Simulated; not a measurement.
# ScV2O8K3, PBE: a self-consistent calculation at fixed positions

Program: an electronic-structure code (development build), plane waves with its own PAW datasets. The cell is strained, with displaced atoms. It was generated, and needn't be a real material.

## Input

Lengths are in Å, energies in eV and positions fractional. Keys for the starting density, mixing and convergence are left out.

```yaml
crystal:
  lattice:
    - [5.807779, 0.007146, -0.004429]
    - [-2.8977, 5.014926, 0.032893]
    - [-0.005744, 0.045938, 7.475817]
  atoms:
    - { symbol: Sc, position: [0.993392, 0.999494, 0.498151] }
    - { symbol: V, position: [0.65934, 0.315847, 0.741313] }
    - { symbol: V, position: [0.332766, 0.659633, 0.261082] }
    - { symbol: O, position: [0.659375, 0.338462, 0.972673] }
    - { symbol: O, position: [0.334901, 0.669407, 0.037515] }
    - { symbol: O, position: [0.342844, 0.170556, 0.672386] }
    - { symbol: O, position: [0.836481, 0.16849, 0.669601] }
    - { symbol: O, position: [0.831219, 0.658792, 0.660774] }
    - { symbol: O, position: [0.170102, 0.336847, 0.329596] }
    - { symbol: O, position: [0.173761, 0.831177, 0.335708] }
    - { symbol: O, position: [0.660914, 0.822237, 0.327989] }
    - { symbol: K, position: [0.670103, 0.332165, 0.305496] }
    - { symbol: K, position: [0.330249, 0.666078, 0.688094] }
    - { symbol: K, position: [0.011742, 0.007815, 0.003752] }
kpoints:
  mp_grid: { grid: [4, 4, 3], shift: [0.5, 0.5, 0.5] }
magnetization:
  spin_polarized: false
scf:
  occupations: { method: fermi_dirac }
  lower_state_search: "off"
hamiltonian:
  pseudopotentials: { kind: paw }
  xc: pbe
basis:
  ecutwfc: 420
```

## Result

- Free energy: -17129.3207 eV per cell, -1223.5229 eV per atom (its zero depends on the PAW datasets)
- Energy extrapolated to zero smearing: -17129.3207 eV per cell
- Valence electrons: 112
- k-points at the start of the run: 24
- Spin: not polarised

Electrons near each atom are the smooth valence density's integral over a sphere (radii in Å: Sc 1.40, V 1.40, O 0.95, K 1.40). The spheres may overlap, only waves up to 11 Å⁻¹ are summed, and the values aren't ionic charges.

| Atom | Electrons |
|---|---|
| Sc 1 | 9.92 |
| V 2 | 14.56 |
| V 3 | 14.88 |
| O 4 | 5.62 |
| O 5 | 5.67 |
| O 6 | 5.76 |
| O 7 | 5.75 |
| O 8 | 5.68 |
| O 9 | 5.77 |
| O 10 | 5.71 |
| O 11 | 5.74 |
| K 12 | 7.89 |
| K 13 | 7.88 |
| K 14 | 7.80 |

Long-wave Fourier components of the smooth valence density, as its integral over the cell times exp(-iG·r), in electrons:

| h k l | d, Å | Re | Im |
|---|---|---|---|
| 0 0 1 | 7.475 | -14.6 | -0.86 |
| 1 0 0 | 5.032 | -3.25 | -0.62 |
| 1 -1 0 | 5.021 | -2.64 | 0.40 |
| 0 1 0 | 5.018 | -2.46 | -0.88 |
| 0 1 1 | 4.190 | 11.5 | 0.40 |
| 1 0 1 | 4.184 | -22.8 | -0.86 |
| 1 -1 -1 | 4.183 | -22.3 | 0.34 |
| 1 0 -1 | 4.165 | 9.80 | -0.24 |
| 1 -1 1 | 4.154 | 11.2 | -1.72 |
| 0 1 -1 | 4.143 | -23.0 | -2.37 |
| 0 0 2 | 3.738 | -20.4 | -0.89 |
| 0 1 2 | 3.015 | 16.7 | 1.34 |
| 1 -1 -2 | 3.009 | 16.7 | -1.36 |
| 1 0 2 | 3.007 | 17.4 | 0.17 |

This state isn't known to be the ground state.
